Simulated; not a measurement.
# Mg2O8Cr4, PBE: a self-consistent calculation at fixed positions

Program: an electronic-structure code (development build), plane waves with its own PAW datasets. The cell matches entry 1533115 of the Crystallography Open Database, at 1.010 times its volume per atom.

## Input

Lengths are in Å, energies in eV and positions fractional. Keys for the starting density, mixing and convergence are left out.

```yaml
crystal:
  lattice:
    - [-2.955376, 2.955376, 4.171614]
    - [2.955376, -2.955376, 4.171614]
    - [2.955376, 2.955376, -4.171614]
  atoms:
    - { symbol: Mg, position: [0.875, 0.125, 0.75] }
    - { symbol: Mg, position: [0.125, 0.875, 0.25] }
    - { symbol: O, position: [0.2598, 0.7415, 0.5183] }
    - { symbol: O, position: [0.7415, 0.7232, 0.4817] }
    - { symbol: O, position: [0.7232, 0.7415, 0.9817] }
    - { symbol: O, position: [0.7415, 0.2598, 0.0183] }
    - { symbol: O, position: [0.7402, 0.2585, 0.4817] }
    - { symbol: O, position: [0.2585, 0.7402, 0.9817] }
    - { symbol: O, position: [0.2768, 0.2585, 0.0183] }
    - { symbol: O, position: [0.2585, 0.2768, 0.5183] }
    - { symbol: Cr, position: [0.5, 0.5, 0.0] }
    - { symbol: Cr, position: [0.5, 0.0, 0.0] }
    - { symbol: Cr, position: [0.0, 0.5, 0.5] }
    - { symbol: Cr, position: [0.5, 0.5, 0.5] }
kpoints:
  mp_grid: { grid: [4, 4, 4], shift: [0.0, 0.0, 0.0] }
magnetization:
  spin_polarized: false
scf:
  occupations: { method: fermi_dirac }
  lower_state_search: "off"
hamiltonian:
  pseudopotentials: { kind: paw }
  xc: pbe
basis:
  ecutwfc: 420
```

## Result

- Free energy: -21904.2944 eV per cell, -1564.5925 eV per atom (its zero depends on the PAW datasets)
- Energy extrapolated to zero smearing: -21903.9865 eV per cell
- Valence electrons: 124
- k-points at the start of the run: 13
- Spin: not polarised

Electrons near each atom are the smooth valence density's integral over a sphere (radii in Å: Mg 1.40, O 0.95, Cr 1.40). The spheres may overlap, only waves up to 11 Å⁻¹ are summed, and the values aren't ionic charges.

| Atom | Electrons |
|---|---|
| Mg 1 | 9.96 |
| Mg 2 | 9.96 |
| O 3 | 5.74 |
| O 4 | 5.74 |
| O 5 | 5.74 |
| O 6 | 5.74 |
| O 7 | 5.74 |
| O 8 | 5.74 |
| O 9 | 5.74 |
| O 10 | 5.74 |
| Cr 11 | 13.98 |
| Cr 12 | 13.98 |
| Cr 13 | 13.98 |
| Cr 14 | 13.98 |

Long-wave Fourier components of the smooth valence density, as its integral over the cell times exp(-iG·r), in electrons:

| h k l | d, Å | Re | Im |
|---|---|---|---|
| 0 1 0 | 4.823 | -15.0 | 0.00 |
| 0 1 -1 | 4.823 | 15.0 | 0.00 |
| 1 0 0 | 4.823 | -15.0 | 0.00 |
| 1 0 -1 | 4.823 | -15.0 | 0.00 |
| 1 -1 1 | 2.955 | -14.5 | 0.00 |
| 1 -1 -1 | 2.955 | 14.5 | 0.00 |
| 0 2 -1 | 2.953 | -14.5 | 0.00 |
| 1 1 0 | 2.953 | 14.5 | 0.00 |
| 1 1 -2 | 2.953 | -14.5 | 0.00 |
| 2 0 -1 | 2.953 | 14.5 | 0.00 |
| 2 -1 -1 | 2.520 | 24.8 | 0.00 |
| 2 -1 0 | 2.520 | -24.8 | 0.00 |
| 0 1 1 | 2.520 | 24.8 | 0.00 |
| 0 1 -2 | 2.520 | -24.8 | 0.00 |

This state isn't known to be the ground state.
